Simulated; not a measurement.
# LaCoO3, PBE with spin-orbit coupling: a self-consistent calculation at fixed positions

Program: an electronic-structure code (development build), plane waves with its own PAW datasets. The cell is a known structure type with other elements put in, at an estimated volume. It was generated, and needn't be a real material.

## Input

Lengths are in Å, energies in eV and positions fractional. Keys for the starting density, mixing and convergence are left out.

```yaml
crystal:
  lattice:
    - [3.772565, 0.0, 0.0]
    - [0.0, 3.772565, 0.0]
    - [0.0, 0.0, 3.772565]
  atoms:
    - { symbol: La, position: [0.0, 0.0, 0.0] }
    - { symbol: Co, position: [0.5, 0.5, 0.5], spin: 3, spin_axis: [1.0, 0.0, 0.0] }
    - { symbol: O, position: [0.0, 0.5, 0.5] }
    - { symbol: O, position: [0.5, 0.0, 0.5] }
    - { symbol: O, position: [0.5, 0.5, 0.0] }
kpoints:
  mp_grid: { grid: [5, 5, 5], shift: [0.0, 0.0, 0.0] }
magnetization:
  noncollinear: true
  spin_orbit: true
scf:
  occupations: { method: fermi_dirac, width: 0.1129 }
hamiltonian:
  pseudopotentials: { kind: paw_fr }
  xc: pbe
basis:
  ecutwfc: 420
```

## Result

- Free energy: -13087.6513 eV per cell, -2617.5303 eV per atom (its zero depends on the PAW datasets)
- Energy extrapolated to zero smearing: -13087.5846 eV per cell
- Valence electrons: 46
- k-points at the start of the run: 18
- Spin: spinor wavefunctions
- Total spin moment of the cell: about (1.1, 0.0, 0.0) μB

Electrons near each atom are the smooth valence density's integral over a sphere (radii in Å: La 1.40, Co 1.39, O 0.95). The spheres may overlap, only waves up to 11 Å⁻¹ are summed, and the values aren't ionic charges. The spin moments are the program's own, under a smooth weight round each atom that overlaps its neighbours', so an atom can show some of a neighbour's spin and they needn't add up to the total.

| Atom | Electrons | Spin moment (x, y, z), μB |
|---|---|---|
| La 1 | 8.19 | 0.00, 0.00, 0.00 |
| Co 2 | 18.17 | 0.94, 0.00, 0.00 |
| O 3 | 5.72 | 0.12, 0.00, 0.00 |
| O 4 | 5.72 | 0.12, 0.00, 0.00 |
| O 5 | 5.72 | 0.12, 0.00, 0.00 |

Long-wave Fourier components of the smooth valence density, as its integral over the cell times exp(-iG·r), in electrons:

| h k l | d, Å | Re | Im |
|---|---|---|---|
| 0 0 1 | 3.773 | -13.2 | 0.00 |
| 0 1 0 | 3.773 | -13.2 | 0.00 |
| 1 0 0 | 3.773 | -13.2 | 0.00 |
| 0 1 1 | 2.668 | 10.8 | 0.00 |
| 0 1 -1 | 2.668 | 10.8 | 0.00 |
| 1 0 1 | 2.668 | 10.8 | 0.00 |
| 1 0 -1 | 2.668 | 10.8 | 0.00 |
| 1 1 0 | 2.668 | 10.8 | 0.00 |
| 1 -1 0 | 2.668 | 10.8 | 0.00 |
| 1 1 1 | 2.178 | 1.85 | 0.00 |
| 1 1 -1 | 2.178 | 1.85 | 0.00 |
| 1 -1 1 | 2.178 | 1.85 | 0.00 |
| 1 -1 -1 | 2.178 | 1.85 | 0.00 |
| 0 0 2 | 1.886 | 18.4 | 0.00 |

This state isn't known to be the ground state.
